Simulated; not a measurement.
# NH3, PBE: a self-consistent calculation at fixed positions

Program: an electronic-structure code (development build), plane waves with its own PAW datasets. The system is an isolated atom, molecule or cluster in a periodic box.

## Input

Lengths are in Å, energies in eV and positions fractional. Keys for the starting density, mixing and convergence are left out.

```yaml
crystal:
  lattice:
    - [13.032169, 0.0, 0.0]
    - [0.0, 13.292498, 0.0]
    - [0.0, 0.0, 13.045603]
  atoms:
    - { symbol: "N", position: [0.527239158, 0.514747073, 0.521082768] }
    - { symbol: H, position: [0.453634057, 0.55525021, 0.511821504] }
    - { symbol: H, position: [0.507596935, 0.44474979, 0.546833095] }
    - { symbol: H, position: [0.546365943, 0.505703411, 0.453166905] }
kpoints:
  mp_grid: { grid: [1, 1, 1], shift: [0.0, 0.0, 0.0] }
magnetization:
  spin_polarized: false
scf:
  occupations: { method: gaussian, width: 0.1695 }
  lower_state_search: "off"
hamiltonian:
  pseudopotentials: { kind: paw }
  xc: pbe
basis:
  ecutwfc: 420
```

## Result

- Free energy: -432.2712 eV per cell, -108.0678 eV per atom (its zero depends on the PAW datasets)
- Energy extrapolated to zero smearing: -432.2712 eV per cell
- Valence electrons: 8
- k-points at the start of the run: 1
- Spin: not polarised

Electrons near each atom are the smooth valence density's integral over a sphere (radii in Å: N 1.02, H 0.66). The spheres may overlap, only waves up to 11 Å⁻¹ are summed, and the values aren't ionic charges.

| Atom | Electrons |
|---|---|
| N 1 | 5.44 |
| H 2 | 0.82 |
| H 3 | 0.96 |
| H 4 | 1.15 |

Long-wave Fourier components of the smooth valence density, as its integral over the cell times exp(-iG·r), in electrons:

| h k l | d, Å | Re | Im |
|---|---|---|---|
| 0 1 0 | 13.293 | -7.70 | 0.56 |
| 0 0 1 | 13.046 | -7.69 | 0.80 |
| 1 0 0 | 13.032 | -7.65 | 0.98 |
| 0 1 1 | 9.311 | 7.37 | -1.30 |
| 0 1 -1 | 9.311 | 7.42 | 0.22 |
| 1 1 0 | 9.306 | 7.33 | -1.48 |
| 1 -1 0 | 9.306 | 7.39 | -0.44 |
| 1 0 1 | 9.220 | 7.27 | -1.71 |
| 1 0 -1 | 9.220 | 7.43 | -0.16 |
| 1 1 1 | 7.576 | -6.94 | 2.15 |
| 1 1 -1 | 7.576 | -7.14 | 0.69 |
| 1 -1 1 | 7.576 | -7.05 | 1.15 |
| 1 -1 -1 | 7.576 | -7.16 | -0.33 |
| 0 2 0 | 6.646 | 6.86 | -1.02 |

This state isn't known to be the ground state.
